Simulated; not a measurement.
# S8Cu4Al4, PBE: a self-consistent calculation at fixed positions

Program: an electronic-structure code (development build), plane waves with its own PAW datasets. The cell is a slab in vacuum. It was generated, and needn't be a real material.

## Input

Lengths are in Å, energies in eV and positions fractional. Keys for the starting density, mixing and convergence are left out.

```yaml
crystal:
  lattice:
    - [6.513234, 0.0, 0.0]
    - [0.02992, -7.524093, 0.0]
    - [0.0, 0.0, 19.10923646]
  atoms:
    - { symbol: S, position: [0.604451, 0.560791, 0.39850052] }
    - { symbol: S, position: [0.277481, 0.054958, 0.56078423] }
    - { symbol: S, position: [0.129147, 0.310384, 0.39764309] }
    - { symbol: S, position: [0.768078, 0.794527, 0.55747758] }
    - { symbol: S, position: [0.62713, 0.052955, 0.40315986] }
    - { symbol: S, position: [0.272694, 0.542948, 0.56080048] }
    - { symbol: S, position: [0.108503, 0.820692, 0.40354678] }
    - { symbol: S, position: [0.771886, 0.313941, 0.56136771] }
    - { symbol: Cu, position: [0.798766, 0.298851, 0.44852129] }
    - { symbol: Cu, position: [0.439353, 0.799843, 0.59798931] }
    - { symbol: Cu, position: [0.287867, 0.567789, 0.44708348] }
    - { symbol: Cu, position: [0.922854, 0.052856, 0.59912145] }
    - { symbol: Al, position: [0.76835, 0.801473, 0.44253248] }
    - { symbol: Al, position: [0.443019, 0.293871, 0.60140198] }
    - { symbol: Al, position: [0.28233, 0.060837, 0.43641444] }
    - { symbol: Al, position: [0.930394, 0.540944, 0.60235691] }
kpoints:
  mp_grid: { grid: [3, 3, 1], shift: [0.5, 0.5, 0.0] }
magnetization:
  spin_polarized: false
scf:
  occupations: { method: fermi_dirac }
hamiltonian:
  pseudopotentials: { kind: paw }
  xc: pbe
basis:
  ecutwfc: 420
```

## Result

- Free energy: -35873.9481 eV per cell, -2242.1218 eV per atom (its zero depends on the PAW datasets)
- Energy extrapolated to zero smearing: -35873.8579 eV per cell
- Valence electrons: 136
- k-points at the start of the run: 5
- Spin: not polarised

Electrons near each atom are the smooth valence density's integral over a sphere (radii in Å: S 1.32, Cu 1.40, Al 1.40). The spheres may overlap, only waves up to 11 Å⁻¹ are summed, and the values aren't ionic charges.

| Atom | Electrons |
|---|---|
| S 1 | 5.33 |
| S 2 | 5.48 |
| S 3 | 5.33 |
| S 4 | 5.54 |
| S 5 | 5.42 |
| S 6 | 5.49 |
| S 7 | 5.42 |
| S 8 | 5.62 |
| Cu 9 | 18.63 |
| Cu 10 | 18.53 |
| Cu 11 | 18.72 |
| Cu 12 | 18.42 |
| Al 13 | 2.53 |
| Al 14 | 2.21 |
| Al 15 | 2.39 |
| Al 16 | 2.23 |

Long-wave Fourier components of the smooth valence density, as its integral over the cell times exp(-iG·r), in electrons:

| h k l | d, Å | Re | Im |
|---|---|---|---|
| 0 0 1 | 19.109 | -117 | 5.68 |
| 0 0 2 | 9.555 | 69.4 | -7.62 |
| 0 1 0 | 7.524 | 0.41 | 1.21 |
| 0 1 1 | 7.001 | -5.90 | 17.2 |
| 0 1 -1 | 7.001 | 10.2 | -17.2 |
| 1 0 0 | 6.513 | -0.28 | 1.40 |
| 0 0 3 | 6.370 | -12.5 | 3.64 |
| 1 0 1 | 6.165 | -1.25 | -1.88 |
| 1 0 -1 | 6.165 | 1.59 | -0.49 |
| 0 1 2 | 5.911 | 5.15 | -32.4 |
| 0 1 -2 | 5.911 | -22.3 | 26.2 |
| 1 0 2 | 5.382 | 2.35 | 1.94 |
| 1 0 -2 | 5.382 | -2.09 | -0.66 |
| 1 1 0 | 4.934 | 38.0 | -10.2 |

This state isn't known to be the ground state.
